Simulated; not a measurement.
# OCNH, PBE: a self-consistent calculation at fixed positions

Program: an electronic-structure code (development build), plane waves with its own PAW datasets. The system is an isolated atom, molecule or cluster in a periodic box.

## Input

Lengths are in Å, energies in eV and positions fractional. Keys for the starting density, mixing and convergence are left out.

```yaml
crystal:
  lattice:
    - [15.600709, 0.0, 0.0]
    - [0.0, 15.600709, 0.0]
    - [0.0, 0.0, 15.600709]
  atoms:
    - { symbol: O, position: [0.5, 0.5, 0.5] }
    - { symbol: C, position: [0.5, 0.5, 0.582816532] }
    - { symbol: "N", position: [0.5, 0.5, 0.657172127] }
    - { symbol: H, position: [0.5, 0.5, 0.443497696] }
kpoints:
  mp_grid: { grid: [1, 1, 1], shift: [0.0, 0.0, 0.0] }
magnetization:
  spin_polarized: false
scf:
  occupations: { method: fermi_dirac, width: 0.0233 }
  lower_state_search: "off"
hamiltonian:
  pseudopotentials: { kind: paw }
  xc: pbe
basis:
  ecutwfc: 420
```

## Result

- Free energy: -1214.8487 eV per cell, -303.7122 eV per atom (its zero depends on the PAW datasets)
- Energy extrapolated to zero smearing: -1214.8487 eV per cell
- Valence electrons: 16
- k-points at the start of the run: 1
- Spin: not polarised

Electrons near each atom are the smooth valence density's integral over a sphere (radii in Å: O 0.95, C 1.06, N 1.02, H 0.66). The spheres may overlap, only waves up to 11 Å⁻¹ are summed, and the values aren't ionic charges.

| Atom | Electrons |
|---|---|
| O 1 | 6.15 |
| C 2 | 5.29 |
| N 3 | 5.26 |
| H 4 | 1.23 |

Long-wave Fourier components of the smooth valence density, as its integral over the cell times exp(-iG·r), in electrons:

| h k l | d, Å | Re | Im |
|---|---|---|---|
| 0 0 1 | 15.601 | -12.8 | 6.03 |
| 0 1 0 | 15.601 | -15.7 | 0.00 |
| 1 0 0 | 15.601 | -15.7 | 0.00 |
| 0 1 1 | 11.031 | 12.6 | -5.90 |
| 0 1 -1 | 11.031 | 12.6 | 5.90 |
| 1 0 1 | 11.031 | 12.6 | -5.90 |
| 1 0 -1 | 11.031 | 12.6 | 5.90 |
| 1 1 0 | 11.031 | 15.5 | 0.00 |
| 1 -1 0 | 11.031 | 15.5 | 0.00 |
| 1 1 1 | 9.007 | -12.4 | 5.79 |
| 1 1 -1 | 9.007 | -12.4 | -5.79 |
| 1 -1 1 | 9.007 | -12.4 | 5.79 |
| 1 -1 -1 | 9.007 | -12.4 | -5.79 |
| 0 0 2 | 7.800 | 6.13 | -7.12 |

This state isn't known to be the ground state.
